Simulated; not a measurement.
# Si6Gd10, a composed functional: a self-consistent calculation at fixed positions

Program: an electronic-structure code (development build), plane waves with its own PAW datasets. The cell is strained, with displaced atoms. It was generated, and needn't be a real material.

## Input

Lengths are in Å, energies in eV and positions fractional. Keys for the starting density, mixing and convergence are left out.

```yaml
crystal:
  lattice:
    - [4.263832, 7.338528, -0.012774]
    - [-4.232629, 7.320513, 0.015437]
    - [-0.021277, 0.001159, 6.375085]
  atoms:
    - { symbol: Si, position: [0.566631, 0.429766, 0.264476] }
    - { symbol: Si, position: [0.62127, 0.989305, 0.755794] }
    - { symbol: Si, position: [0.034753, 0.559544, 0.235011] }
    - { symbol: Si, position: [0.387302, 0.60473, 0.771312] }
    - { symbol: Si, position: [0.415573, 0.999207, 0.233969] }
    - { symbol: Si, position: [0.013248, 0.414118, 0.742346] }
    - { symbol: Gd, position: [0.32762, 0.343282, 0.009674] }
    - { symbol: Gd, position: [0.659062, 0.675893, 0.532216] }
    - { symbol: Gd, position: [0.686439, 0.648155, 0.012234] }
    - { symbol: Gd, position: [0.340499, 0.335883, 0.493427] }
    - { symbol: Gd, position: [0.184375, 0.802446, 0.263703] }
    - { symbol: Gd, position: [0.253905, 0.975472, 0.73161] }
    - { symbol: Gd, position: [0.986657, 0.22544, 0.238026] }
    - { symbol: Gd, position: [0.779483, 0.214747, 0.763806] }
    - { symbol: Gd, position: [0.767812, 0.000101, 0.211096] }
    - { symbol: Gd, position: [0.004786, 0.768888, 0.757257] }
kpoints:
  mp_grid: { grid: [3, 3, 3], shift: [0.5, 0.0, 0.5] }
magnetization:
  spin_polarized: false
scf:
  occupations: { method: fermi_dirac, width: 0.0407 }
  lower_state_search: "off"
hamiltonian:
  pseudopotentials: { kind: paw }
  xc: { exchange: { slater: 0.11, rpw86: 0.89 }, correlation: pbe }
basis:
  ecutwfc: 420
```

## Result

- Free energy: -97367.0284 eV per cell, -6085.4393 eV per atom (its zero depends on the PAW datasets)
- Energy extrapolated to zero smearing: -97366.7388 eV per cell
- Valence electrons: 204
- k-points at the start of the run: 14
- Spin: not polarised

Electrons near each atom are the smooth valence density's integral over a sphere (radii in Å: Si 1.40, Gd 1.40). The spheres may overlap, only waves up to 11 Å⁻¹ are summed, and the values aren't ionic charges.

| Atom | Electrons |
|---|---|
| Si 1 | 3.24 |
| Si 2 | 3.32 |
| Si 3 | 3.33 |
| Si 4 | 3.32 |
| Si 5 | 3.21 |
| Si 6 | 3.24 |
| Gd 7 | 15.99 |
| Gd 8 | 15.91 |
| Gd 9 | 15.92 |
| Gd 10 | 15.94 |
| Gd 11 | 15.90 |
| Gd 12 | 15.87 |
| Gd 13 | 15.87 |
| Gd 14 | 15.86 |
| Gd 15 | 15.90 |
| Gd 16 | 15.93 |

Long-wave Fourier components of the smooth valence density, as its integral over the cell times exp(-iG·r), in electrons:

| h k l | d, Å | Re | Im |
|---|---|---|---|
| 1 0 0 | 7.364 | 7.51 | 1.20 |
| 0 1 0 | 7.337 | 6.18 | 2.54 |
| 1 1 0 | 7.330 | 6.51 | 4.18 |
| 0 0 1 | 6.375 | 4.90 | 0.76 |
| 1 0 -1 | 4.833 | 5.59 | 12.2 |
| 0 1 1 | 4.827 | -7.24 | -4.39 |
| 1 1 1 | 4.811 | 2.62 | 3.14 |
| 1 1 -1 | 4.809 | -3.10 | 5.36 |
| 1 0 1 | 4.807 | 3.81 | 3.32 |
| 0 1 -1 | 4.798 | 5.96 | -2.09 |
| 1 -1 0 | 4.248 | 26.5 | -2.35 |
| 2 1 0 | 4.244 | 35.9 | 0.83 |
| 1 2 0 | 4.228 | 34.9 | -2.26 |
| 2 0 0 | 3.682 | -39.5 | 0.53 |

This state isn't known to be the ground state.
